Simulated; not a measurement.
# Al4Au4, HSE06: a self-consistent calculation at fixed positions

Program: an electronic-structure code (development build), plane waves with its own PAW datasets. The cell matches entry 1523318 of the Crystallography Open Database, at 1.040 times its volume per atom.

## Input

Lengths are in Å, energies in eV and positions fractional. Keys for the starting density, mixing and convergence are left out.

```yaml
crystal:
  lattice:
    - [6.484119, 0.0, 0.0]
    - [0.0, 3.372455, 0.0]
    - [-0.351045, 0.0, 6.399114]
  atoms:
    - { symbol: Al, position: [0.318, 0.25, 0.9211] }
    - { symbol: Al, position: [0.682, 0.75, 0.0789] }
    - { symbol: Au, position: [0.4737, 0.25, 0.3092] }
    - { symbol: Au, position: [0.5263, 0.75, 0.6908] }
    - { symbol: Au, position: [0.0076, 0.25, 0.1871] }
    - { symbol: Au, position: [0.9924, 0.75, 0.8129] }
    - { symbol: Al, position: [0.8215, 0.25, 0.5492] }
    - { symbol: Al, position: [0.1785, 0.75, 0.4508] }
kpoints:
  mp_grid: { grid: [2, 4, 2], shift: [0, 0, 0] }
magnetization:
  spin_polarized: false
scf:
  occupations: { method: cold, width: 0.2233 }
hamiltonian:
  pseudopotentials: { kind: paw }
  xc: hse06
basis:
  ecutwfc: 420
```

## Result

The hybrid ran on the mesh above. Its free energy and density were then corrected to a 3×5×3 mesh, by adding the change that a PBE run showed between the two meshes.

- Free energy: -54763.7473 eV per cell, -6845.4684 eV per atom (its zero depends on the PAW datasets)
- Valence electrons: 88
- k-points at the start of the run: 12
- Spin: not polarised

Electrons near each atom are the smooth valence density's integral over a sphere (radii in Å: Al 1.40, Au 1.40). The spheres may overlap, only waves up to 11 Å⁻¹ are summed, and the values aren't ionic charges.

| Atom | Electrons |
|---|---|
| Al 1 | 2.07 |
| Al 2 | 2.07 |
| Au 3 | 18.01 |
| Au 4 | 18.01 |
| Au 5 | 18.02 |
| Au 6 | 18.02 |
| Al 7 | 2.16 |
| Al 8 | 2.16 |

Long-wave Fourier components of the smooth valence density, as its integral over the cell times exp(-iG·r), in electrons:

| h k l | d, Å | Re | Im |
|---|---|---|---|
| 1 0 0 | 6.474 | 0.50 | 0.00 |
| 0 0 1 | 6.399 | 0.44 | 0.00 |
| 1 0 -1 | 4.681 | 26.1 | 0.00 |
| 1 0 1 | 4.431 | 14.6 | 0.00 |
| 2 0 0 | 3.237 | 46.9 | 0.00 |
| 0 0 2 | 3.200 | -34.1 | 0.00 |
| 1 1 0 | 2.991 | -4.91 | 0.00 |
| 1 -1 0 | 2.991 | 4.91 | 0.00 |
| 0 1 1 | 2.983 | -42.5 | 0.00 |
| 0 1 -1 | 2.983 | 42.5 | 0.00 |
| 2 0 -1 | 2.954 | -3.55 | 0.00 |
| 1 0 -2 | 2.933 | -2.13 | 0.00 |
| 2 0 1 | 2.827 | 5.19 | 0.00 |
| 1 0 2 | 2.808 | 3.01 | 0.00 |

This state isn't known to be the ground state.
